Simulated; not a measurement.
# Sr7F16, PBE: a self-consistent calculation at fixed positions

Program: an electronic-structure code (development build), plane waves with its own PAW datasets. The cell is a crystal's, with a point defect. It was generated, and needn't be a real material.

## Input

Lengths are in Å, energies in eV and positions fractional. Keys for the starting density, mixing and convergence are left out.

```yaml
crystal:
  lattice:
    - [0.0, 5.83610921, 5.83610921]
    - [5.83610921, 0.0, 5.83610921]
    - [5.83610921, 5.83610921, 0.0]
  atoms:
    - { symbol: Sr, position: [0.0, 0.0, 0.5] }
    - { symbol: Sr, position: [0.0, 0.5, 0.0] }
    - { symbol: Sr, position: [0.0, 0.5, 0.5] }
    - { symbol: Sr, position: [0.5, 0.0, 0.0] }
    - { symbol: Sr, position: [0.5, 0.0, 0.5] }
    - { symbol: Sr, position: [0.5, 0.5, 0.0] }
    - { symbol: Sr, position: [0.5, 0.5, 0.5] }
    - { symbol: F, position: [0.125, 0.125, 0.125], spin: 0.125 }
    - { symbol: F, position: [0.125, 0.125, 0.625], spin: 0.125 }
    - { symbol: F, position: [0.125, 0.625, 0.125], spin: 0.125 }
    - { symbol: F, position: [0.125, 0.625, 0.625] }
    - { symbol: F, position: [0.625, 0.125, 0.125], spin: 0.125 }
    - { symbol: F, position: [0.625, 0.125, 0.625] }
    - { symbol: F, position: [0.625, 0.625, 0.125] }
    - { symbol: F, position: [0.625, 0.625, 0.625] }
    - { symbol: F, position: [0.375, 0.375, 0.375] }
    - { symbol: F, position: [0.375, 0.375, 0.875] }
    - { symbol: F, position: [0.375, 0.875, 0.375] }
    - { symbol: F, position: [0.375, 0.875, 0.875], spin: 0.125 }
    - { symbol: F, position: [0.875, 0.375, 0.375] }
    - { symbol: F, position: [0.875, 0.375, 0.875], spin: 0.125 }
    - { symbol: F, position: [0.875, 0.875, 0.375], spin: 0.125 }
    - { symbol: F, position: [0.875, 0.875, 0.875], spin: 0.125 }
kpoints:
  mp_grid: { grid: [3, 3, 3], shift: [0.0, 0.0, 0.0] }
magnetization:
  spin_polarized: true
scf:
  occupations: { method: gaussian, width: 0.0407 }
hamiltonian:
  pseudopotentials: { kind: paw }
  xc: pbe
basis:
  ecutwfc: 420
total_charge: -1
```

## Result

- Free energy: -37777.3485 eV per cell, -1642.4934 eV per atom (its zero depends on the PAW datasets)
- Energy extrapolated to zero smearing: -37777.3387 eV per cell
- Valence electrons: 183
- k-points at the start of the run: 4
- Spin: collinear
- Total spin moment of the cell: about 1.0 μB

Electrons near each atom are the smooth valence density's integral over a sphere (radii in Å: Sr 1.40, F 0.96). The spheres may overlap, only waves up to 11 Å⁻¹ are summed, and the values aren't ionic charges. The spin moments are the program's own, from other spheres that don't overlap.

| Atom | Electrons | Spin moment, μB |
|---|---|---|
| Sr 1 | 8.06 | 0.00 |
| Sr 2 | 8.06 | 0.00 |
| Sr 3 | 8.06 | 0.00 |
| Sr 4 | 8.06 | 0.00 |
| Sr 5 | 8.06 | 0.00 |
| Sr 6 | 8.06 | 0.00 |
| Sr 7 | 8.06 | 0.00 |
| F 8 | 6.66 | 0.12 |
| F 9 | 6.66 | 0.12 |
| F 10 | 6.66 | 0.12 |
| F 11 | 6.72 | 0.01 |
| F 12 | 6.66 | 0.12 |
| F 13 | 6.72 | 0.01 |
| F 14 | 6.72 | 0.01 |
| F 15 | 6.72 | 0.01 |
| F 16 | 6.72 | 0.01 |
| F 17 | 6.72 | 0.01 |
| F 18 | 6.72 | 0.01 |
| F 19 | 6.66 | 0.12 |
| F 20 | 6.72 | 0.01 |
| F 21 | 6.66 | 0.12 |
| F 22 | 6.66 | 0.12 |
| F 23 | 6.66 | 0.12 |

Long-wave Fourier components of the smooth valence density, as its integral over the cell times exp(-iG·r), in electrons:

| h k l | d, Å | Re | Im |
|---|---|---|---|
| 1 1 1 | 6.739 | -7.94 | 0.00 |
| 0 1 0 | 6.739 | -7.94 | 0.00 |
| 1 0 0 | 6.739 | -7.94 | 0.00 |
| 0 0 1 | 6.739 | -7.94 | 0.00 |
| 0 1 1 | 5.836 | -7.55 | 0.00 |
| 1 0 1 | 5.836 | -7.55 | 0.00 |
| 1 1 0 | 5.836 | -7.55 | 0.00 |
| 0 1 -1 | 4.127 | -6.24 | 0.00 |
| 1 0 -1 | 4.127 | -6.24 | 0.00 |
| 1 1 2 | 4.127 | -6.24 | 0.00 |
| 1 2 1 | 4.127 | -6.24 | 0.00 |
| 1 -1 0 | 4.127 | -6.24 | 0.00 |
| 2 1 1 | 4.127 | -6.24 | 0.00 |
| 0 2 1 | 3.519 | -5.45 | 0.00 |

This state isn't known to be the ground state.
